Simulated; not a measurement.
# RbIn3, r2SCAN: a self-consistent calculation at fixed positions

Program: an electronic-structure code (development build), plane waves with its own PAW datasets. The cell is a known structure type with other elements put in, then strained and with its atoms displaced. It was generated, and needn't be a real material.

## Input

Lengths are in Å, energies in eV and positions fractional. Keys for the starting density, mixing and convergence are left out.

```yaml
crystal:
  lattice:
    - [4.848937, 0.03199, 0.081295]
    - [0.03199, 4.797237, -0.034753]
    - [0.081295, -0.034753, 4.871771]
  atoms:
    - { symbol: Rb, position: [0.005583, 0.987043, 0.976411] }
    - { symbol: In, position: [0.961814, 0.54515, 0.545936] }
    - { symbol: In, position: [0.544914, 0.027264, 0.445084] }
    - { symbol: In, position: [0.540125, 0.519597, 0.977143] }
kpoints:
  mp_grid: { grid: [4, 4, 4], shift: [0.5, 0.5, 0.5] }
magnetization:
  spin_polarized: false
scf:
  occupations: { method: fermi_dirac }
  lower_state_search: "off"
hamiltonian:
  pseudopotentials: { kind: paw }
  xc: r2scan
basis:
  ecutwfc: 500
```

## Result

- Free energy: -20112.6539 eV per cell, -5028.1635 eV per atom (its zero depends on the PAW datasets)
- Energy extrapolated to zero smearing: -20112.6193 eV per cell
- Valence electrons: 48
- k-points at the start of the run: 32
- Spin: not polarised

Electrons near each atom are the smooth valence density's integral over a sphere (radii in Å: Rb 1.40, In 1.40). The spheres may overlap, only waves up to 11 Å⁻¹ are summed, and the values aren't ionic charges.

| Atom | Electrons |
|---|---|
| Rb 1 | 7.61 |
| In 2 | 11.43 |
| In 3 | 11.39 |
| In 4 | 11.41 |

Long-wave Fourier components of the smooth valence density, as its integral over the cell times exp(-iG·r), in electrons:

| h k l | d, Å | Re | Im |
|---|---|---|---|
| 0 0 1 | 4.869 | -3.04 | 1.86 |
| 1 0 0 | 4.847 | -3.43 | 7.62 |
| 0 1 0 | 4.796 | -3.57 | 2.90 |
| 1 0 1 | 3.494 | -3.60 | 2.45 |
| 0 1 -1 | 3.442 | -2.18 | 6.11 |
| 1 1 0 | 3.433 | -3.30 | 1.20 |
| 0 1 1 | 3.392 | -4.87 | -5.08 |
| 1 -1 0 | 3.386 | -2.46 | -4.85 |
| 1 0 -1 | 3.379 | -3.41 | -6.76 |
| 1 -1 1 | 2.825 | 24.8 | 3.51 |
| 1 1 1 | 2.823 | 24.5 | -4.07 |
| 1 1 -1 | 2.788 | 21.5 | -7.25 |
| 1 -1 -1 | 2.737 | 21.1 | -0.85 |
| 0 0 2 | 2.435 | 18.5 | 3.16 |

This state isn't known to be the ground state.
